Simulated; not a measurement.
# Pt12Sn24, PBE: a self-consistent calculation at fixed positions

Program: an electronic-structure code (development build), plane waves with its own PAW datasets. The cell is a slab in vacuum. It was generated, and needn't be a real material.

## Input

Lengths are in Å, energies in eV and positions fractional. Keys for the starting density, mixing and convergence are left out.

```yaml
crystal:
  lattice:
    - [4.576493, 0.0, 0.0]
    - [-0.215064, -6.547882, 0.0]
    - [0.0, 0.0, 42.62211024]
  atoms:
    - { symbol: Pt, position: [0.273016, 0.254918, 0.20027334] }
    - { symbol: Pt, position: [0.783131, 0.766152, 0.25572838] }
    - { symbol: Pt, position: [0.26365, 0.280293, 0.31204371] }
    - { symbol: Pt, position: [0.765511, 0.791548, 0.36167396] }
    - { symbol: Pt, position: [0.294246, 0.282933, 0.42126671] }
    - { symbol: Pt, position: [0.786389, 0.795229, 0.47747601] }
    - { symbol: Pt, position: [0.280747, 0.297925, 0.52917279] }
    - { symbol: Pt, position: [0.783647, 0.848728, 0.58404098] }
    - { symbol: Pt, position: [0.262912, 0.322841, 0.64091433] }
    - { symbol: Pt, position: [0.797861, 0.835722, 0.69186801] }
    - { symbol: Pt, position: [0.311091, 0.340535, 0.74647673] }
    - { symbol: Pt, position: [0.790218, 0.867357, 0.79872874] }
    - { symbol: Sn, position: [0.71807, 0.492262, 0.20641713] }
    - { symbol: Sn, position: [0.238927, 0.026606, 0.25738291] }
    - { symbol: Sn, position: [0.781749, 0.507514, 0.31257103] }
    - { symbol: Sn, position: [0.270151, 0.052221, 0.36457566] }
    - { symbol: Sn, position: [0.772393, 0.561367, 0.41752612] }
    - { symbol: Sn, position: [0.261441, 0.062943, 0.47294303] }
    - { symbol: Sn, position: [0.806325, 0.553769, 0.52743549] }
    - { symbol: Sn, position: [0.298114, 0.110982, 0.5854723] }
    - { symbol: Sn, position: [0.760911, 0.57657, 0.63986804] }
    - { symbol: Sn, position: [0.282668, 0.091513, 0.69399593] }
    - { symbol: Sn, position: [0.837233, 0.61991, 0.74310629] }
    - { symbol: Sn, position: [0.308639, 0.105952, 0.79966714] }
    - { symbol: Sn, position: [0.762737, 0.987945, 0.19942701] }
    - { symbol: Sn, position: [0.264394, 0.520767, 0.25395574] }
    - { symbol: Sn, position: [0.726506, 0.016808, 0.31422277] }
    - { symbol: Sn, position: [0.264591, 0.543706, 0.36501277] }
    - { symbol: Sn, position: [0.755044, 0.04242, 0.42060639] }
    - { symbol: Sn, position: [0.259465, 0.533263, 0.47264263] }
    - { symbol: Sn, position: [0.794641, 0.048509, 0.52850503] }
    - { symbol: Sn, position: [0.280707, 0.571434, 0.58319373] }
    - { symbol: Sn, position: [0.782856, 0.082008, 0.63335037] }
    - { symbol: Sn, position: [0.290738, 0.594068, 0.69436143] }
    - { symbol: Sn, position: [0.784785, 0.111077, 0.74497472] }
    - { symbol: Sn, position: [0.313726, 0.608006, 0.80057299] }
kpoints:
  mp_grid: { grid: [4, 3, 1], shift: [0.0, 0.5, 0.0] }
magnetization:
  spin_polarized: false
scf:
  occupations: { method: fermi_dirac }
  lower_state_search: "off"
hamiltonian:
  pseudopotentials: { kind: paw }
  xc: pbe
efield:
  axis: 3
  dipole_correction: true
basis:
  ecutwfc: 420
```

## Result

- Free energy: -294868.1249 eV per cell, -8190.7812 eV per atom (its zero depends on the PAW datasets)
- Energy extrapolated to zero smearing: -294867.8342 eV per cell
- Valence electrons: 552
- k-points at the start of the run: 7
- Spin: not polarised

Electrons near each atom are the smooth valence density's integral over a sphere (radii in Å: Pt 1.40, Sn 1.40). The spheres may overlap, only waves up to 11 Å⁻¹ are summed, and the values aren't ionic charges.

| Atom | Electrons |
|---|---|
| Pt 1 | 16.95 |
| Pt 2 | 17.04 |
| Pt 3 | 17.09 |
| Pt 4 | 17.14 |
| Pt 5 | 17.10 |
| Pt 6 | 17.05 |
| Pt 7 | 17.07 |
| Pt 8 | 17.04 |
| Pt 9 | 17.08 |
| Pt 10 | 17.10 |
| Pt 11 | 17.09 |
| Pt 12 | 16.94 |
| Sn 13 | 12.28 |
| Sn 14 | 12.21 |
| Sn 15 | 12.26 |
| Sn 16 | 12.28 |
| Sn 17 | 12.21 |
| Sn 18 | 12.29 |
| Sn 19 | 12.25 |
| Sn 20 | 12.31 |
| Sn 21 | 12.23 |
| Sn 22 | 12.28 |
| Sn 23 | 12.27 |
| Sn 24 | 12.21 |
| Sn 25 | 12.13 |
| Sn 26 | 12.25 |
| Sn 27 | 12.33 |
| Sn 28 | 12.25 |
| Sn 29 | 12.24 |
| Sn 30 | 12.25 |
| Sn 31 | 12.28 |
| Sn 32 | 12.19 |
| Sn 33 | 12.32 |
| Sn 34 | 12.30 |
| Sn 35 | 12.28 |
| Sn 36 | 12.14 |

Long-wave Fourier components of the smooth valence density, as its integral over the cell times exp(-iG·r), in electrons:

| h k l | d, Å | Re | Im |
|---|---|---|---|
| 0 0 1 | 42.622 | -239 | 2.79 |
| 0 0 2 | 21.311 | -113 | 0.96 |
| 0 0 3 | 14.207 | 14.4 | -2.78 |
| 0 0 4 | 10.655 | 65.6 | -0.50 |
| 0 0 5 | 8.524 | 38.2 | 3.36 |
| 0 0 6 | 7.104 | -8.65 | -2.99 |
| 0 1 0 | 6.548 | 9.77 | -9.12 |
| 0 1 1 | 6.472 | -10.9 | 12.1 |
| 0 1 -1 | 6.472 | 10.8 | -2.50 |
| 0 1 2 | 6.259 | -15.7 | 1.09 |
| 0 1 -2 | 6.259 | 12.0 | -5.18 |
| 0 0 7 | 6.089 | -45.3 | -4.23 |
| 0 1 3 | 5.947 | -3.00 | 1.90 |
| 0 1 -3 | 5.947 | -11.4 | 4.51 |

This state isn't known to be the ground state.
